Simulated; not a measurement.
# S4C4N4Ag4, a composed functional: a self-consistent calculation at fixed positions

Program: an electronic-structure code (development build), plane waves with its own PAW datasets. The cell is disordered. It was generated, and needn't be a real material.

## Input

Lengths are in Å, energies in eV and positions fractional. Keys for the starting density, mixing and convergence are left out.

```yaml
crystal:
  lattice:
    - [7.241883, -0.63467, 0.404162]
    - [0.353671, 7.165799, -1.093732]
    - [0.123705, -1.942987, 6.936174]
  atoms:
    - { symbol: S, position: [0.611179, 0.80214, 0.678551] }
    - { symbol: S, position: [0.19365, 0.200285, 0.516737] }
    - { symbol: S, position: [0.257959, 0.590928, 0.81607] }
    - { symbol: S, position: [0.710121, 0.195719, 0.336552] }
    - { symbol: C, position: [0.198365, 0.829897, 0.247644] }
    - { symbol: C, position: [0.042064, 0.244089, 0.872347] }
    - { symbol: C, position: [0.965236, 0.758187, 0.0184] }
    - { symbol: C, position: [0.895085, 0.408535, 0.686687] }
    - { symbol: "N", position: [0.150946, 0.010405, 0.980558] }
    - { symbol: "N", position: [0.391212, 0.1103, 0.180122] }
    - { symbol: "N", position: [0.578913, 0.451692, 0.680792] }
    - { symbol: "N", position: [0.959197, 0.82937, 0.729001] }
    - { symbol: Ag, position: [0.894833, 0.58187, 0.312611] }
    - { symbol: Ag, position: [0.641938, 0.253804, 0.939158] }
    - { symbol: Ag, position: [0.344789, 0.530519, 0.365821] }
    - { symbol: Ag, position: [0.581935, 0.755854, 0.092284] }
kpoints:
  mp_grid: { grid: [3, 3, 3], shift: [0.0, 0.5, 0.0] }
magnetization:
  spin_polarized: false
scf:
  occupations: { method: cold, width: 0.0142 }
  lower_state_search: "off"
hamiltonian:
  pseudopotentials: { kind: paw }
  xc: { exchange: r2scan, correlation: pbe }
basis:
  ecutwfc: 500
```

## Result

- Free energy: -36532.3752 eV per cell, -2283.2734 eV per atom (its zero depends on the PAW datasets)
- Energy extrapolated to zero smearing: -36532.3751 eV per cell
- Valence electrons: 136
- k-points at the start of the run: 14
- Spin: not polarised

Electrons near each atom are the smooth valence density's integral over a sphere (radii in Å: S 1.32, C 1.06, N 1.02, Ag 1.40). The spheres may overlap, only waves up to 11 Å⁻¹ are summed, and the values aren't ionic charges.

| Atom | Electrons |
|---|---|
| S 1 | 4.86 |
| S 2 | 4.81 |
| S 3 | 4.83 |
| S 4 | 4.85 |
| C 5 | 2.90 |
| C 6 | 2.87 |
| C 7 | 2.92 |
| C 8 | 2.85 |
| N 9 | 4.10 |
| N 10 | 4.17 |
| N 11 | 4.17 |
| N 12 | 4.10 |
| Ag 13 | 17.69 |
| Ag 14 | 17.69 |
| Ag 15 | 17.69 |
| Ag 16 | 17.71 |

Long-wave Fourier components of the smooth valence density, as its integral over the cell times exp(-iG·r), in electrons:

| h k l | d, Å | Re | Im |
|---|---|---|---|
| 1 0 0 | 7.248 | -15.5 | 12.1 |
| 0 1 0 | 6.617 | -25.9 | 10.3 |
| 0 0 1 | 6.547 | 13.1 | -19.5 |
| 0 1 -1 | 6.051 | 3.19 | -14.0 |
| 1 0 1 | 5.071 | -17.9 | 19.9 |
| 1 -1 0 | 4.907 | -1.01 | -4.02 |
| 1 1 0 | 4.867 | 2.79 | 2.32 |
| 1 -1 1 | 4.849 | -7.02 | -4.10 |
| 1 0 -1 | 4.670 | -8.43 | 11.9 |
| 1 1 -1 | 4.465 | 6.95 | -22.0 |
| 0 1 1 | 3.921 | 34.9 | 11.1 |
| 2 0 0 | 3.624 | 2.36 | -6.04 |
| 0 2 -1 | 3.605 | -9.01 | 18.3 |
| 0 1 -2 | 3.570 | -4.25 | 8.44 |

This state isn't known to be the ground state.
